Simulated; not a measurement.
# EuSb, r2SCAN: a self-consistent calculation at fixed positions

Program: an electronic-structure code (development build), plane waves with its own PAW datasets. The cell is a known structure type with other elements put in, then strained and with its atoms displaced. It was generated, and needn't be a real material.

## Input

Lengths are in Å, energies in eV and positions fractional. Keys for the starting density, mixing and convergence are left out.

```yaml
crystal:
  lattice:
    - [-4.7e-05, 3.306188, 3.306411]
    - [3.307028, 3.7e-05, 3.306327]
    - [3.306512, 3.305587, 0.000554]
  atoms:
    - { symbol: Eu, position: [0.939364, 0.043503, 0.97438] }
    - { symbol: Sb, position: [0.453355, 0.493393, 0.437567] }
kpoints:
  mp_grid: { grid: [5, 5, 5], shift: [0.0, 0.0, 0.0] }
magnetization:
  spin_polarized: false
scf:
  occupations: { method: cold, width: 0.0349 }
hamiltonian:
  pseudopotentials: { kind: paw }
  xc: r2scan
basis:
  ecutwfc: 500
```

## Result

- Free energy: -15274.1487 eV per cell, -7637.0743 eV per atom (its zero depends on the PAW datasets)
- Energy extrapolated to zero smearing: -15274.1487 eV per cell
- Valence electrons: 32
- k-points at the start of the run: 63
- Spin: not polarised

Electrons near each atom are the smooth valence density's integral over a sphere (radii in Å: Eu 1.40, Sb 1.40). The spheres may overlap, only waves up to 11 Å⁻¹ are summed, and the values aren't ionic charges.

| Atom | Electrons |
|---|---|
| Eu 1 | 14.57 |
| Sb 2 | 13.22 |

Long-wave Fourier components of the smooth valence density, as its integral over the cell times exp(-iG·r), in electrons:

| h k l | d, Å | Re | Im |
|---|---|---|---|
| 1 0 0 | 3.818 | 0.39 | 1.17 |
| 1 1 1 | 3.818 | 3.06 | -4.09 |
| 0 1 0 | 3.818 | 0.34 | -3.55 |
| 0 0 1 | 3.817 | 1.43 | -2.27 |
| 0 1 1 | 3.307 | 19.0 | 2.90 |
| 1 1 0 | 3.306 | 19.4 | 4.28 |
| 1 0 1 | 3.306 | 16.3 | 11.4 |
| 1 2 1 | 2.338 | 12.4 | 4.78 |
| 1 -1 0 | 2.338 | 12.5 | 6.22 |
| 2 1 1 | 2.338 | 9.51 | 10.4 |
| 1 0 -1 | 2.338 | 14.1 | 0.92 |
| 1 1 2 | 2.338 | 9.73 | 9.30 |
| 0 1 -1 | 2.337 | 13.2 | -5.48 |
| 0 2 1 | 1.994 | 0.38 | -4.85 |

This state isn't known to be the ground state.
